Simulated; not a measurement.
# PdO, a composed functional: a self-consistent calculation at fixed positions

Program: an electronic-structure code (development build), plane waves with its own PAW datasets. The cell is a known structure type with other elements put in, then strained and with its atoms displaced. It was generated, and needn't be a real material.

## Input

Lengths are in Å, energies in eV and positions fractional. Keys for the starting density, mixing and convergence are left out.

```yaml
crystal:
  lattice:
    - [-0.097439, 2.1844, 2.141692]
    - [2.068358, -0.010516, 2.054769]
    - [2.134753, 2.163872, -0.076911]
  atoms:
    - { symbol: Pd, position: [0.030425, 0.016995, 0.03954] }
    - { symbol: O, position: [0.541263, 0.486974, 0.480665] }
kpoints:
  mp_grid: { grid: [4, 5, 4], shift: [0, 0, 0] }
magnetization:
  spin_polarized: false
scf:
  occupations: { method: fermi_dirac }
hamiltonian:
  pseudopotentials: { kind: paw }
  xc: { exchange: pbe, correlation: pbe, exx: { coeff: 0.423 } }
basis:
  ecutwfc: 420
```

## Result

The hybrid ran on the mesh above. Its free energy and density were then corrected to a 7×7×7 mesh, by adding the change that a PBE run showed between the two meshes.

- Free energy: -7539.5042 eV per cell, -3769.7521 eV per atom (its zero depends on the PAW datasets)
- Valence electrons: 24
- k-points at the start of the run: 42
- Spin: not polarised

Electrons near each atom are the smooth valence density's integral over a sphere (radii in Å: Pd 1.40, O 0.95). The spheres may overlap, only waves up to 11 Å⁻¹ are summed, and the values aren't ionic charges.

| Atom | Electrons |
|---|---|
| Pd 1 | 17.59 |
| O 2 | 5.74 |

Long-wave Fourier components of the smooth valence density, as the integral over the cell of the density times exp(-iG·r), in electrons:

| h k l | d, Å | Re | Im |
|---|---|---|---|
| 1 0 0 | 2.567 | 6.15 | -0.90 |
| 0 0 1 | 2.536 | 5.83 | -2.94 |
| 0 1 0 | 2.431 | 5.80 | -1.35 |
| 1 1 1 | 2.416 | 4.41 | -4.74 |
| 1 0 1 | 2.179 | 10.8 | -4.00 |
| 0 1 1 | 2.145 | 11.1 | -2.26 |
| 1 1 0 | 2.132 | 11.0 | -2.98 |
| 1 0 -1 | 1.573 | 6.78 | -0.46 |
| 1 -1 0 | 1.540 | 6.32 | -1.01 |
| 2 1 1 | 1.527 | 4.96 | -3.49 |
| 0 1 -1 | 1.521 | 6.07 | 0.53 |
| 1 1 2 | 1.518 | 4.87 | -3.00 |
| 1 2 1 | 1.458 | 4.90 | -2.42 |
| 1 -1 -1 | 1.329 | 1.82 | 1.05 |

A later search on this cell and these settings reached a state 92 meV per atom lower, so the state above isn't the ground state.
